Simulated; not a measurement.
# ZnY6Li2, a composed functional: a self-consistent calculation at fixed positions

Program: an electronic-structure code (development build), plane waves with its own PAW datasets. The cell is a known structure type with other elements put in, at an estimated volume. It was generated, and needn't be a real material.

## Input

Lengths are in Å, energies in eV and positions fractional. Keys for the starting density, mixing and convergence are left out.

```yaml
crystal:
  lattice:
    - [3.112255, 5.390583, 0.0]
    - [-3.112255, 5.390583, 0.0]
    - [0.0, 0.0, 5.790346]
  atoms:
    - { symbol: Zn, position: [0.0, 0.0, 0.0] }
    - { symbol: "Y", position: [0.329, 0.671, 0.259] }
    - { symbol: "Y", position: [0.0, 0.329, 0.259] }
    - { symbol: "Y", position: [0.671, 0.0, 0.259] }
    - { symbol: "Y", position: [0.0, 0.671, 0.741] }
    - { symbol: "Y", position: [0.671, 0.329, 0.741] }
    - { symbol: "Y", position: [0.329, 0.0, 0.741] }
    - { symbol: Li, position: [0.3333, 0.3334, 0.5] }
    - { symbol: Li, position: [0.6667, 0.6666, 0.5] }
kpoints:
  mp_grid: { grid: [4, 4, 3], shift: [0.0, 0.0, 0.0] }
magnetization:
  spin_polarized: false
scf:
  occupations: { method: fermi_dirac }
  lower_state_search: "off"
hamiltonian:
  pseudopotentials: { kind: paw }
  xc: { exchange: r2scan, correlation: pbesol }
basis:
  ecutwfc: 500
```

## Result

- Free energy: -26931.8564 eV per cell, -2992.4285 eV per atom (its zero depends on the PAW datasets)
- Energy extrapolated to zero smearing: -26931.6646 eV per cell
- Valence electrons: 84
- k-points at the start of the run: 17
- Spin: not polarised

Electrons near each atom are the smooth valence density's integral over a sphere (radii in Å: Zn 1.40, Y 1.40, Li 1.40). The spheres may overlap, only waves up to 11 Å⁻¹ are summed, and the values aren't ionic charges.

| Atom | Electrons |
|---|---|
| Zn 1 | 12.05 |
| Y 2 | 9.07 |
| Y 3 | 9.07 |
| Y 4 | 9.07 |
| Y 5 | 9.07 |
| Y 6 | 9.07 |
| Y 7 | 9.07 |
| Li 8 | 3.46 |
| Li 9 | 3.46 |

Long-wave Fourier components of the smooth valence density, as its integral over the cell times exp(-iG·r), in electrons:

| h k l | d, Å | Re | Im |
|---|---|---|---|
| 0 0 1 | 5.790 | 2.58 | 0.00 |
| 0 1 0 | 5.391 | 8.99 | 0.00 |
| 1 0 0 | 5.391 | 8.99 | 0.00 |
| 1 1 0 | 5.391 | 8.99 | 0.00 |
| 0 1 1 | 3.946 | 11.8 | 0.00 |
| 0 1 -1 | 3.946 | 11.8 | 0.00 |
| 1 0 1 | 3.946 | 11.8 | 0.00 |
| 1 0 -1 | 3.946 | 11.8 | 0.00 |
| 1 1 1 | 3.946 | 11.8 | 0.00 |
| 1 1 -1 | 3.946 | 11.8 | 0.00 |
| 1 2 0 | 3.112 | -3.99 | 0.00 |
| 1 -1 0 | 3.112 | -3.99 | 0.00 |
| 2 1 0 | 3.112 | -3.99 | 0.00 |
| 0 0 2 | 2.895 | -18.0 | 0.00 |

This state isn't known to be the ground state.
